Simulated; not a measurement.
# CsSm2NiO5, PBE: a self-consistent calculation at fixed positions

Program: an electronic-structure code (development build), plane waves with its own PAW datasets. The cell is a known structure type with other elements put in, then strained and with its atoms displaced. It was generated, and needn't be a real material.

## Input

Lengths are in Å, energies in eV and positions fractional. Keys for the starting density, mixing and convergence are left out.

```yaml
crystal:
  lattice:
    - [-0.069716, 6.011817, 0.097047]
    - [3.870568, -0.045166, -0.059331]
    - [1.990524, 2.887847, -5.940356]
  atoms:
    - { symbol: Cs, position: [0.988023, 0.998401, 0.004101] }
    - { symbol: Sm, position: [0.708905, 0.210952, 0.580634] }
    - { symbol: Sm, position: [0.29064, 0.775658, 0.410357] }
    - { symbol: Ni, position: [0.502746, 0.518513, 0.987523] }
    - { symbol: O, position: [0.101171, 0.360187, 0.287557] }
    - { symbol: O, position: [0.578238, 0.35915, 0.293487] }
    - { symbol: O, position: [0.882628, 0.642071, 0.703468] }
    - { symbol: O, position: [0.41435, 0.652664, 0.706201] }
    - { symbol: O, position: [0.524781, 0.994098, 0.97645] }
kpoints:
  mp_grid: { grid: [4, 5, 3], shift: [0.0, 0.0, 0.0] }
magnetization:
  spin_polarized: false
scf:
  occupations: { method: fermi_dirac }
  lower_state_search: "off"
hamiltonian:
  pseudopotentials: { kind: paw }
  xc: pbe
basis:
  ecutwfc: 420
```

## Result

- Free energy: -30834.7827 eV per cell, -3426.0870 eV per atom (its zero depends on the PAW datasets)
- Energy extrapolated to zero smearing: -30834.0500 eV per cell
- Valence electrons: 89
- k-points at the start of the run: 31
- Spin: not polarised

Electrons near each atom are the smooth valence density's integral over a sphere (radii in Å: Cs 1.40, Sm 1.40, Ni 1.38, O 0.95). The spheres may overlap, only waves up to 11 Å⁻¹ are summed, and the values aren't ionic charges.

| Atom | Electrons |
|---|---|
| Cs 1 | 6.76 |
| Sm 2 | 13.71 |
| Sm 3 | 13.64 |
| Ni 4 | 17.74 |
| O 5 | 5.56 |
| O 6 | 5.57 |
| O 7 | 5.56 |
| O 8 | 5.57 |
| O 9 | 5.66 |

Long-wave Fourier components of the smooth valence density, as its integral over the cell times exp(-iG·r), in electrons:

| h k l | d, Å | Re | Im |
|---|---|---|---|
| 0 0 1 | 5.955 | 0.02 | 1.23 |
| 1 0 0 | 5.434 | -23.0 | 1.83 |
| 1 0 1 | 5.297 | -23.6 | -1.38 |
| 0 1 1 | 3.712 | -10.7 | 2.01 |
| 0 1 0 | 3.647 | -13.6 | 2.35 |
| 1 0 -1 | 3.361 | 0.37 | 2.83 |
| 1 -1 0 | 3.287 | -4.69 | 3.36 |
| 1 0 2 | 3.265 | -0.05 | -1.97 |
| 1 1 1 | 3.220 | -3.93 | -2.00 |
| 2 0 1 | 3.004 | 20.4 | -0.83 |
| 0 0 2 | 2.977 | 13.3 | 3.29 |
| 1 -1 -1 | 2.931 | 25.6 | 1.30 |
| 1 1 2 | 2.842 | 24.5 | 1.88 |
| 1 -1 1 | 2.827 | 25.5 | 2.63 |

This state isn't known to be the ground state.
